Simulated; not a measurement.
# Sn8Pt2, PBE: a self-consistent calculation at fixed positions

Program: an electronic-structure code (development build), plane waves with its own PAW datasets. The cell is a known structure type with other elements put in, at an estimated volume. It was generated, and needn't be a real material.

## Input

Lengths are in Å, energies in eV and positions fractional. Keys for the starting density, mixing and convergence are left out.

```yaml
crystal:
  lattice:
    - [6.345969, 0.0, 0.0]
    - [0.0, 6.345969, 0.0]
    - [0.0, 0.0, 5.692708]
  atoms:
    - { symbol: Sn, position: [0.175, 0.675, 0.255] }
    - { symbol: Sn, position: [0.325, 0.175, 0.255] }
    - { symbol: Sn, position: [0.825, 0.325, 0.255] }
    - { symbol: Sn, position: [0.675, 0.825, 0.255] }
    - { symbol: Sn, position: [0.175, 0.325, 0.745] }
    - { symbol: Sn, position: [0.325, 0.825, 0.745] }
    - { symbol: Sn, position: [0.825, 0.675, 0.745] }
    - { symbol: Sn, position: [0.675, 0.175, 0.745] }
    - { symbol: Pt, position: [0.0, 0.0, 0.0] }
    - { symbol: Pt, position: [0.5, 0.5, 0.0] }
kpoints:
  mp_grid: { grid: [3, 3, 3], shift: [0.5, 0.5, 0.0] }
magnetization:
  spin_polarized: false
scf:
  occupations: { method: fermi_dirac, width: 0.0283 }
  lower_state_search: "off"
hamiltonian:
  pseudopotentials: { kind: paw }
  xc: pbe
basis:
  ecutwfc: 420
```

## Result

- Free energy: -73242.0222 eV per cell, -7324.2022 eV per atom (its zero depends on the PAW datasets)
- Energy extrapolated to zero smearing: -73242.0131 eV per cell
- Valence electrons: 148
- k-points at the start of the run: 6
- Spin: not polarised

Electrons near each atom are the smooth valence density's integral over a sphere (radii in Å: Sn 1.40, Pt 1.40). The spheres may overlap, only waves up to 11 Å⁻¹ are summed, and the values aren't ionic charges.

| Atom | Electrons |
|---|---|
| Sn 1 | 12.26 |
| Sn 2 | 12.26 |
| Sn 3 | 12.26 |
| Sn 4 | 12.26 |
| Sn 5 | 12.26 |
| Sn 6 | 12.26 |
| Sn 7 | 12.26 |
| Sn 8 | 12.26 |
| Pt 9 | 17.18 |
| Pt 10 | 17.18 |

Long-wave Fourier components of the smooth valence density, as the integral over the cell of the density times exp(-iG·r), in electrons:

| h k l | d, Å | Re | Im |
|---|---|---|---|
| 0 0 1 | 5.693 | 28.1 | 0.00 |
| 1 1 0 | 4.487 | 10.9 | 0.00 |
| 1 -1 0 | 4.487 | 10.9 | 0.00 |
| 1 1 1 | 3.524 | 25.3 | 0.00 |
| 1 1 -1 | 3.524 | 25.3 | 0.00 |
| 1 -1 1 | 3.524 | 25.3 | 0.00 |
| 1 -1 -1 | 3.524 | 25.3 | 0.00 |
| 0 2 0 | 3.173 | -17.1 | 0.00 |
| 2 0 0 | 3.173 | -17.1 | 0.00 |
| 0 0 2 | 2.846 | -41.3 | 0.00 |
| 0 2 1 | 2.772 | 21.2 | 0.00 |
| 0 2 -1 | 2.772 | 21.2 | 0.00 |
| 2 0 1 | 2.772 | 21.2 | 0.00 |
| 2 0 -1 | 2.772 | 21.2 | 0.00 |

This state isn't known to be the ground state.
